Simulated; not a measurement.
# BeTe, a composed functional: a self-consistent calculation at fixed positions

Program: an electronic-structure code (development build), plane waves with its own PAW datasets. The cell matches entry 9008838 of the Crystallography Open Database, at 0.985 times its volume per atom.

## Input

Lengths are in Å, energies in eV and positions fractional. Keys for the starting density, mixing and convergence are left out.

```yaml
crystal:
  lattice:
    - [0.0, 2.756096, 2.756096]
    - [2.756096, 0.0, 2.756096]
    - [2.756096, 2.756096, 0.0]
  atoms:
    - { symbol: Be, position: [0.0, 0.0, 0.0] }
    - { symbol: Te, position: [0.25, 0.25, 0.25] }
kpoints:
  mp_grid: { grid: [3, 3, 3], shift: [0, 0, 0] }
magnetization:
  spin_polarized: false
scf:
  occupations: { method: fermi_dirac }
hamiltonian:
  pseudopotentials: { kind: paw }
  xc: { exchange: pbesol, correlation: pbesol, exx: { coeff: 0.235 } }
basis:
  ecutwfc: 420
```

## Result

The hybrid ran on the mesh above. Its free energy and density were then corrected to a 6×6×6 mesh, by adding the change that a PBEsol run showed between the two meshes.

- Free energy: -7017.7248 eV per cell, -3508.8624 eV per atom (its zero depends on the PAW datasets)
- Valence electrons: 18
- k-points at the start of the run: 4
- Spin: not polarised

Electrons near each atom are the smooth valence density's integral over a sphere (radii in Å: Be 1.31, Te 1.40). The spheres may overlap, only waves up to 11 Å⁻¹ are summed, and the values aren't ionic charges.

| Atom | Electrons |
|---|---|
| Be 1 | 2.06 |
| Te 2 | 14.36 |

Long-wave Fourier components of the smooth valence density, as its integral over the cell times exp(-iG·r), in electrons:

| h k l | d, Å | Re | Im |
|---|---|---|---|
| 0 0 1 | 3.183 | 0.66 | -9.91 |
| 0 1 0 | 3.183 | 0.66 | -9.91 |
| 1 0 0 | 3.183 | 0.66 | -9.91 |
| 1 1 1 | 3.183 | 0.66 | 9.91 |
| 0 1 1 | 2.756 | -8.29 | 0.00 |
| 1 0 1 | 2.756 | -8.29 | 0.00 |
| 1 1 0 | 2.756 | -8.29 | 0.00 |
| 0 1 -1 | 1.949 | 5.77 | 0.00 |
| 1 0 -1 | 1.949 | 5.77 | 0.00 |
| 1 1 2 | 1.949 | 5.77 | 0.00 |
| 1 2 1 | 1.949 | 5.77 | 0.00 |
| 1 -1 0 | 1.949 | 5.77 | 0.00 |
| 2 1 1 | 1.949 | 5.77 | 0.00 |
| 0 1 2 | 1.662 | -0.11 | 4.49 |

This state isn't known to be the ground state.
